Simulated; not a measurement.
# YbSe, PBE0: a self-consistent calculation at fixed positions

Program: an electronic-structure code (development build), plane waves with its own PAW datasets. The cell is a known structure type with other elements put in, at an estimated volume. It was generated, and needn't be a real material.

## Input

Lengths are in Å, energies in eV and positions fractional. Keys for the starting density, mixing and convergence are left out.

```yaml
crystal:
  lattice:
    - [3.76756, 0.0, 0.0]
    - [0.0, 3.76756, 0.0]
    - [0.0, 0.0, 3.76756]
  atoms:
    - { symbol: Yb, position: [0.5, 0.5, 0.5] }
    - { symbol: Se, position: [0.0, 0.0, 0.0] }
kpoints:
  mp_grid: { grid: [5, 5, 5], shift: [0, 0, 0] }
magnetization:
  spin_polarized: false
scf:
  occupations: { method: cold, width: 0.1824 }
hamiltonian:
  pseudopotentials: { kind: paw }
  xc: pbe0
basis:
  ecutwfc: 420
```

## Result

- Free energy: -19265.6455 eV per cell, -9632.8228 eV per atom (its zero depends on the PAW datasets)
- Energy extrapolated to zero smearing: -19265.6455 eV per cell
- Valence electrons: 40
- k-points at the start of the run: 10
- Spin: not polarised

Electrons near each atom are the smooth valence density's integral over a sphere (radii in Å: Yb 1.40, Se 1.40). The spheres may overlap, only waves up to 11 Å⁻¹ are summed, and the values aren't ionic charges.

| Atom | Electrons |
|---|---|
| Yb 1 | 21.99 |
| Se 2 | 15.07 |

Long-wave Fourier components of the smooth valence density, as its integral over the cell times exp(-iG·r), in electrons:

| h k l | d, Å | Re | Im |
|---|---|---|---|
| 0 0 1 | 3.768 | -5.99 | 0.00 |
| 0 1 0 | 3.768 | -5.99 | 0.00 |
| 1 0 0 | 3.768 | -5.99 | 0.00 |
| 0 1 1 | 2.664 | 25.4 | 0.00 |
| 0 1 -1 | 2.664 | 25.4 | 0.00 |
| 1 0 1 | 2.664 | 25.4 | 0.00 |
| 1 0 -1 | 2.664 | 25.4 | 0.00 |
| 1 1 0 | 2.664 | 25.4 | 0.00 |
| 1 -1 0 | 2.664 | 25.4 | 0.00 |
| 1 1 1 | 2.175 | -4.84 | 0.00 |
| 1 1 -1 | 2.175 | -4.84 | 0.00 |
| 1 -1 1 | 2.175 | -4.84 | 0.00 |
| 1 -1 -1 | 2.175 | -4.84 | 0.00 |
| 0 0 2 | 1.884 | 18.5 | 0.00 |

This state isn't known to be the ground state.
